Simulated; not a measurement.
# Cu2O6C2H4, a composed functional: a self-consistent calculation at fixed positions

Program: an electronic-structure code (development build), plane waves with its own PAW datasets. The cell is a slab in vacuum. It was generated, and needn't be a real material.

## Input

Lengths are in Å, energies in eV and positions fractional. Keys for the starting density, mixing and convergence are left out.

```yaml
crystal:
  lattice:
    - [7.363583, 0.0, 0.0]
    - [-0.790935, 3.330047, 0.0]
    - [0.0, 0.0, 21.78424093]
  atoms:
    - { symbol: Cu, position: [0.503039, 0.448927, 0.59589364] }
    - { symbol: Cu, position: [0.504408, 0.46664, 0.45860892] }
    - { symbol: O, position: [0.438698, 0.085105, 0.39883551] }
    - { symbol: O, position: [0.574329, 0.858942, 0.52758551] }
    - { symbol: O, position: [0.235454, 0.335472, 0.57463651] }
    - { symbol: O, position: [0.790926, 0.558442, 0.44520444] }
    - { symbol: O, position: [0.798261, 0.517541, 0.60980968] }
    - { symbol: O, position: [0.238183, 0.39491, 0.47816727] }
    - { symbol: C, position: [0.16737, 0.363632, 0.52763275] }
    - { symbol: C, position: [0.866462, 0.579446, 0.39730966] }
    - { symbol: H, position: [0.010981, 0.365406, 0.52817952] }
    - { symbol: H, position: [0.013024, 0.594321, 0.39019032] }
    - { symbol: H, position: [0.310405, 0.026577, 0.39706469] }
    - { symbol: H, position: [0.689959, 0.889529, 0.52884719] }
kpoints:
  mp_grid: { grid: [3, 5, 1], shift: [0.5, 0.0, 0.0] }
magnetization:
  spin_polarized: false
scf:
  occupations: { method: gaussian, width: 0.1341 }
  lower_state_search: "off"
hamiltonian:
  pseudopotentials: { kind: paw }
  xc: { exchange: slater, correlation: pbe }
efield:
  axis: 3
  dipole_correction: true
  amplitude: 0.132
basis:
  ecutwfc: 420
```

## Result

- Free energy: -16851.4378 eV per cell, -1203.6741 eV per atom (its zero depends on the PAW datasets)
- Energy extrapolated to zero smearing: -16851.3818 eV per cell
- Valence electrons: 86
- k-points at the start of the run: 8
- Spin: not polarised

Electrons near each atom are the smooth valence density's integral over a sphere (radii in Å: Cu 1.40, O 0.95, C 1.06, H 0.66). The spheres may overlap, only waves up to 11 Å⁻¹ are summed, and the values aren't ionic charges.

| Atom | Electrons |
|---|---|
| Cu 1 | 18.32 |
| Cu 2 | 18.98 |
| O 3 | 5.78 |
| O 4 | 5.85 |
| O 5 | 6.09 |
| O 6 | 5.91 |
| O 7 | 5.18 |
| O 8 | 6.03 |
| C 9 | 6.33 |
| C 10 | 4.84 |
| H 11 | 0.77 |
| H 12 | 0.82 |
| H 13 | 1.18 |
| H 14 | 1.47 |

Long-wave Fourier components of the smooth valence density, as its integral over the cell times exp(-iG·r), in electrons:

| h k l | d, Å | Re | Im |
|---|---|---|---|
| 0 0 1 | 21.784 | -76.4 | 4.45 |
| 0 0 2 | 10.892 | 51.4 | -6.18 |
| 0 0 3 | 7.261 | -20.4 | 3.59 |
| 1 0 0 | 7.164 | -37.0 | 0.35 |
| 1 0 1 | 6.806 | 32.9 | -2.90 |
| 1 0 -1 | 6.806 | 33.3 | 4.16 |
| 1 0 2 | 5.986 | -23.3 | 1.95 |
| 1 0 -2 | 5.986 | -22.4 | -7.82 |
| 0 0 4 | 5.446 | -5.96 | 3.05 |
| 1 0 3 | 5.100 | 11.8 | 2.29 |
| 1 0 -3 | 5.100 | 7.23 | 7.95 |
| 0 0 5 | 4.357 | 20.6 | -11.7 |
| 1 0 4 | 4.336 | -1.92 | -8.33 |
| 1 0 -4 | 4.336 | 7.33 | -3.41 |

This state isn't known to be the ground state.
